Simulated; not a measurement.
# NiF6Pt, PBE: a self-consistent calculation at fixed positions

Program: an electronic-structure code (development build), plane waves with its own PAW datasets. The cell is strained, with displaced atoms. It was generated, and needn't be a real material.

## Input

Lengths are in Å, energies in eV and positions fractional. Keys for the starting density, mixing and convergence are left out.

```yaml
crystal:
  lattice:
    - [4.807452, 0.123655, -0.120757]
    - [-2.296638, 4.1698, 0.031466]
    - [-2.479725, 1.317835, 4.449828]
  atoms:
    - { symbol: Ni, position: [0.502488, 0.506182, 0.500846] }
    - { symbol: F, position: [0.240482, 0.116725, 0.751416] }
    - { symbol: F, position: [0.870979, 0.376219, 0.743026] }
    - { symbol: F, position: [0.616537, 0.754864, 0.753464] }
    - { symbol: F, position: [0.764315, 0.887951, 0.254499] }
    - { symbol: F, position: [0.117677, 0.628278, 0.244795] }
    - { symbol: F, position: [0.37526, 0.244444, 0.247297] }
    - { symbol: Pt, position: [0.999585, 0.000548, 0.003245] }
kpoints:
  mp_grid: { grid: [5, 5, 4], shift: [0.0, 0.0, 0.5] }
magnetization:
  spin_polarized: false
scf:
  occupations: { method: cold, width: 0.1381 }
  lower_state_search: "off"
hamiltonian:
  pseudopotentials: { kind: paw }
  xc: pbe
basis:
  ecutwfc: 420
```

## Result

- Free energy: -23205.8653 eV per cell, -2900.7332 eV per atom (its zero depends on the PAW datasets)
- Energy extrapolated to zero smearing: -23205.8509 eV per cell
- Valence electrons: 78
- k-points at the start of the run: 50
- Spin: not polarised

Electrons near each atom are the smooth valence density's integral over a sphere (radii in Å: Ni 1.38, F 0.96, Pt 1.40). The spheres may overlap, only waves up to 11 Å⁻¹ are summed, and the values aren't ionic charges.

| Atom | Electrons |
|---|---|
| Ni 1 | 18.42 |
| F 2 | 6.76 |
| F 3 | 6.84 |
| F 4 | 6.79 |
| F 5 | 6.77 |
| F 6 | 6.85 |
| F 7 | 6.80 |
| Pt 8 | 18.37 |

Long-wave Fourier components of the smooth valence density, as its integral over the cell times exp(-iG·r), in electrons:

| h k l | d, Å | Re | Im |
|---|---|---|---|
| 0 0 1 | 4.395 | -1.67 | -0.18 |
| 0 1 0 | 4.039 | -0.87 | 0.52 |
| 1 0 0 | 4.001 | -1.22 | 0.34 |
| 1 -1 -1 | 3.944 | -1.13 | 0.00 |
| 1 0 -1 | 3.667 | 31.1 | 0.29 |
| 0 1 1 | 3.539 | 30.6 | -0.97 |
| 1 -1 0 | 3.417 | 30.2 | 0.00 |
| 0 1 -1 | 2.614 | 18.1 | 0.13 |
| 1 -1 -2 | 2.613 | 18.4 | 0.15 |
| 1 0 1 | 2.547 | 17.4 | -1.42 |
| 1 1 0 | 2.485 | 8.27 | -0.69 |
| 2 -1 -1 | 2.399 | 5.82 | 0.03 |
| 1 -2 -1 | 2.378 | 6.97 | 0.72 |
| 1 0 -2 | 2.295 | -3.89 | 0.87 |

This state isn't known to be the ground state.
